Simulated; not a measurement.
# Mn2NdSi2, PBE: a self-consistent calculation at fixed positions

Program: an electronic-structure code (development build), plane waves with its own PAW datasets. The cell matches entry 1538707 of the Crystallography Open Database, at 0.995 times its volume per atom.

## Input

Lengths are in Å, energies in eV and positions fractional. Keys for the starting density, mixing and convergence are left out.

```yaml
crystal:
  lattice:
    - [0.0, 4.008149, 0.0]
    - [4.008149, 0.0, 0.0]
    - [2.004074, 2.004074, -5.262005]
  atoms:
    - { symbol: Mn, position: [0.75, 0.25, 0.5] }
    - { symbol: Mn, position: [0.25, 0.75, 0.5] }
    - { symbol: Nd, position: [0.0, 0.0, 0.0] }
    - { symbol: Si, position: [0.378, 0.378, 0.244] }
    - { symbol: Si, position: [0.622, 0.622, 0.756] }
kpoints:
  mp_grid: { grid: [5, 5, 4], shift: [0.0, 0.0, 0.0] }
magnetization:
  spin_polarized: false
scf:
  occupations: { method: fermi_dirac }
  lower_state_search: "off"
hamiltonian:
  pseudopotentials: { kind: paw }
  xc: pbe
basis:
  ecutwfc: 420
```

## Result

- Free energy: -16401.0328 eV per cell, -3280.2066 eV per atom (its zero depends on the PAW datasets)
- Energy extrapolated to zero smearing: -16400.6798 eV per cell
- Valence electrons: 52
- k-points at the start of the run: 33
- Spin: not polarised

Electrons near each atom are the smooth valence density's integral over a sphere (radii in Å: Mn 1.40, Nd 1.40, Si 1.40). The spheres may overlap, only waves up to 11 Å⁻¹ are summed, and the values aren't ionic charges.

| Atom | Electrons |
|---|---|
| Mn 1 | 14.68 |
| Mn 2 | 14.68 |
| Nd 3 | 11.53 |
| Si 4 | 3.65 |
| Si 5 | 3.65 |

Long-wave Fourier components of the smooth valence density, as its integral over the cell times exp(-iG·r), in electrons:

| h k l | d, Å | Re | Im |
|---|---|---|---|
| 0 0 1 | 5.262 | -15.6 | 0.00 |
| 0 1 0 | 3.746 | 5.75 | 0.00 |
| 0 1 1 | 3.746 | 5.75 | 0.00 |
| 1 0 0 | 3.746 | 5.75 | 0.00 |
| 1 0 1 | 3.746 | 5.75 | 0.00 |
| 1 1 1 | 2.834 | -12.2 | 0.00 |
| 1 -1 0 | 2.834 | -12.2 | 0.00 |
| 0 1 2 | 2.640 | 6.38 | 0.00 |
| 0 1 -1 | 2.640 | 6.38 | 0.00 |
| 1 0 2 | 2.640 | 6.38 | 0.00 |
| 1 0 -1 | 2.640 | 6.38 | 0.00 |
| 0 0 2 | 2.631 | 22.9 | 0.00 |
| 1 -1 1 | 2.495 | 23.2 | 0.00 |
| 1 -1 -1 | 2.495 | 23.2 | 0.00 |

This state isn't known to be the ground state.
